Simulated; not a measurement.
# F2O2Cl2Pb4, PBE: a self-consistent calculation at fixed positions

Program: an electronic-structure code (development build), plane waves with its own PAW datasets. The cell is strained, with displaced atoms. It was generated, and needn't be a real material.

## Input

Lengths are in Å, energies in eV and positions fractional. Keys for the starting density, mixing and convergence are left out.

```yaml
crystal:
  lattice:
    - [-5.715645, -0.046595, -0.04549]
    - [-0.046391, -5.909877, -0.025686]
    - [0.072786, 2.983062, 6.478761]
  atoms:
    - { symbol: F, position: [0.492625, 0.257617, 0.496455] }
    - { symbol: F, position: [0.502525, 0.754535, 0.518881] }
    - { symbol: O, position: [0.007789, 0.258429, 0.511269] }
    - { symbol: O, position: [0.012935, 0.763165, 0.513669] }
    - { symbol: Cl, position: [0.787399, 0.24322, 0.987341] }
    - { symbol: Cl, position: [0.227405, 0.750402, 0.988584] }
    - { symbol: Pb, position: [0.799271, 0.887519, 0.284678] }
    - { symbol: Pb, position: [0.24495, 0.380301, 0.290341] }
    - { symbol: Pb, position: [0.773817, 0.60109, 0.7113] }
    - { symbol: Pb, position: [0.225801, 0.100973, 0.70602] }
kpoints:
  mp_grid: { grid: [3, 4, 3], shift: [0.5, 0.5, 0.0] }
magnetization:
  spin_polarized: false
scf:
  occupations: { method: fermi_dirac }
  lower_state_search: "off"
hamiltonian:
  pseudopotentials: { kind: paw }
  xc: pbe
basis:
  ecutwfc: 420
```

## Result

- Free energy: -52541.1173 eV per cell, -5254.1117 eV per atom (its zero depends on the PAW datasets)
- Energy extrapolated to zero smearing: -52541.1173 eV per cell
- Valence electrons: 96
- k-points at the start of the run: 18
- Spin: not polarised

Electrons near each atom are the smooth valence density's integral over a sphere (radii in Å: F 0.96, O 0.95, Cl 1.28, Pb 1.40). The spheres may overlap, only waves up to 11 Å⁻¹ are summed, and the values aren't ionic charges.

| Atom | Electrons |
|---|---|
| F 1 | 6.68 |
| F 2 | 6.67 |
| O 3 | 5.59 |
| O 4 | 5.59 |
| Cl 5 | 6.17 |
| Cl 6 | 6.17 |
| Pb 7 | 11.79 |
| Pb 8 | 11.79 |
| Pb 9 | 11.81 |
| Pb 10 | 11.89 |

Long-wave Fourier components of the smooth valence density, as its integral over the cell times exp(-iG·r), in electrons:

| h k l | d, Å | Re | Im |
|---|---|---|---|
| 0 0 1 | 6.465 | -24.1 | 2.41 |
| 1 0 0 | 5.715 | 7.44 | -1.59 |
| 0 1 -1 | 5.392 | 1.45 | 0.95 |
| 0 1 0 | 5.357 | 0.64 | -0.38 |
| 1 0 -1 | 4.315 | 2.70 | 1.56 |
| 1 0 1 | 4.249 | 1.86 | 1.51 |
| 1 1 -1 | 3.963 | -15.5 | 0.06 |
| 1 1 0 | 3.924 | -11.7 | 0.06 |
| 1 -1 0 | 3.893 | 16.1 | -2.24 |
| 1 -1 1 | 3.881 | 9.25 | -2.21 |
| 0 1 -2 | 3.496 | -2.07 | 0.49 |
| 0 1 1 | 3.468 | -1.02 | 0.17 |
| 0 0 2 | 3.233 | 0.15 | -2.06 |
| 1 1 -2 | 3.012 | 34.6 | -2.18 |

This state isn't known to be the ground state.
